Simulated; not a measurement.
# Ge2Lu2HgAu, a composed functional: a self-consistent calculation at fixed positions

Program: an electronic-structure code (development build), plane waves with its own PAW datasets. The cell is a crystal's, with a point defect. It was generated, and needn't be a real material.

## Input

Lengths are in Å, energies in eV and positions fractional. Keys for the starting density, mixing and convergence are left out.

```yaml
crystal:
  lattice:
    - [4.429551, 0.00749, -0.008891]
    - [-2.208289, 3.885019, 0.011879]
    - [-0.014449, 0.013948, 7.290925]
  atoms:
    - { symbol: Ge, position: [0.287393, 0.689495, 0.251415] }
    - { symbol: Ge, position: [0.688228, 0.292432, 0.789275] }
    - { symbol: Lu, position: [0.961642, 0.022061, 0.975037] }
    - { symbol: Lu, position: [0.959869, 0.03479, 0.504305] }
    - { symbol: Hg, position: [0.404042, 0.640386, 0.728022] }
    - { symbol: Au, position: [0.649965, 0.402759, 0.194056] }
kpoints:
  mp_grid: { grid: [3, 3, 2], shift: [0, 0, 0] }
magnetization:
  spin_polarized: false
scf:
  occupations: { method: fermi_dirac }
hamiltonian:
  pseudopotentials: { kind: paw }
  xc:
    exchange: pbe
    correlation: pbe
    exx: { coeff: 0.234, omega: 0.224 }
basis:
  ecutwfc: 420
```

## Result

The hybrid ran on the mesh above. Its free energy and density were then corrected to a 5×5×3 mesh, by adding the change that a PBE run showed between the two meshes.

- Free energy: -65026.1300 eV per cell, -10837.6883 eV per atom (its zero depends on the PAW datasets)
- Valence electrons: 117
- k-points at the start of the run: 10
- Spin: not polarised

Electrons near each atom are the smooth valence density's integral over a sphere (radii in Å: Ge 1.40, Lu 1.40, Hg 1.40, Au 1.40). The spheres may overlap, only waves up to 11 Å⁻¹ are summed, and the values aren't ionic charges.

| Atom | Electrons |
|---|---|
| Ge 1 | 13.01 |
| Ge 2 | 13.26 |
| Lu 3 | 23.01 |
| Lu 4 | 22.82 |
| Hg 5 | 18.96 |
| Au 6 | 18.03 |

Long-wave Fourier components of the smooth valence density, as its integral over the cell times exp(-iG·r), in electrons:

| h k l | d, Å | Re | Im |
|---|---|---|---|
| 0 0 1 | 7.291 | 6.28 | 5.61 |
| 0 1 0 | 3.889 | 10.3 | -3.93 |
| 1 0 0 | 3.855 | 10.5 | 12.0 |
| 1 -1 0 | 3.844 | 19.1 | 16.4 |
| 0 0 2 | 3.645 | -7.34 | -2.59 |
| 0 1 1 | 3.437 | -0.62 | 0.79 |
| 0 1 -1 | 3.426 | -5.35 | -11.1 |
| 1 0 -1 | 3.410 | 0.58 | 9.07 |
| 1 -1 -1 | 3.408 | 13.5 | -14.1 |
| 1 0 1 | 3.405 | -4.77 | 4.80 |
| 1 -1 1 | 3.393 | -16.5 | -4.98 |
| 0 1 2 | 2.665 | 52.2 | 0.34 |
| 0 1 -2 | 2.655 | 46.0 | -20.2 |
| 1 -1 -2 | 2.652 | 43.2 | 9.83 |

This state isn't known to be the ground state.
